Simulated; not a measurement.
# ScZrS2, r2SCAN: a self-consistent calculation at fixed positions

Program: an electronic-structure code (development build), plane waves with its own PAW datasets. The cell is a known structure type with other elements put in, then strained and with its atoms displaced. It was generated, and needn't be a real material.

## Input

Lengths are in Å, energies in eV and positions fractional. Keys for the starting density, mixing and convergence are left out.

```yaml
crystal:
  lattice:
    - [1.811349, 2.986003, -0.055191]
    - [-1.912674, 3.044504, -0.063814]
    - [0.049055, -2.131919, 6.656662]
  atoms:
    - { symbol: Sc, position: [0.963919, 0.01412, 0.001338] }
    - { symbol: Zr, position: [0.491845, 0.519322, 0.498793] }
    - { symbol: S, position: [0.249968, 0.2003, 0.671144] }
    - { symbol: S, position: [0.77715, 0.734529, 0.27238] }
kpoints:
  mp_grid: { grid: [6, 6, 3], shift: [0.0, 0.5, 0.0] }
magnetization:
  spin_polarized: false
scf:
  occupations: { method: fermi_dirac }
  lower_state_search: "off"
hamiltonian:
  pseudopotentials: { kind: paw }
  xc: r2scan
basis:
  ecutwfc: 500
```

## Result

- Free energy: -8152.7500 eV per cell, -2038.1875 eV per atom (its zero depends on the PAW datasets)
- Energy extrapolated to zero smearing: -8152.7142 eV per cell
- Valence electrons: 35
- k-points at the start of the run: 54
- Spin: not polarised

Electrons near each atom are the smooth valence density's integral over a sphere (radii in Å: Sc 1.40, Zr 1.40, S 1.32). The spheres may overlap, only waves up to 11 Å⁻¹ are summed, and the values aren't ionic charges.

| Atom | Electrons |
|---|---|
| Sc 1 | 9.39 |
| Zr 2 | 10.49 |
| S 3 | 5.79 |
| S 4 | 5.63 |

Long-wave Fourier components of the smooth valence density, as its integral over the cell times exp(-iG·r), in electrons:

| h k l | d, Å | Re | Im |
|---|---|---|---|
| 0 0 1 | 6.613 | -3.74 | -0.72 |
| 0 0 2 | 3.307 | 8.81 | -1.82 |
| 0 1 0 | 3.161 | 0.83 | 0.31 |
| 0 1 -1 | 3.079 | 6.99 | -1.48 |
| 1 0 0 | 3.076 | 0.56 | 1.09 |
| 1 1 -1 | 2.995 | 0.91 | 1.36 |
| 1 0 -1 | 2.992 | 7.02 | 3.16 |
| 1 1 0 | 2.853 | 6.76 | -0.17 |
| 0 1 1 | 2.669 | 14.3 | 0.26 |
| 1 0 1 | 2.623 | 14.1 | 1.84 |
| 1 1 -2 | 2.619 | 14.0 | -0.39 |
| 0 1 -2 | 2.526 | 2.60 | 0.01 |
| 1 0 -2 | 2.474 | 2.22 | 0.29 |
| 1 1 1 | 2.357 | 2.17 | 1.36 |

This state isn't known to be the ground state.
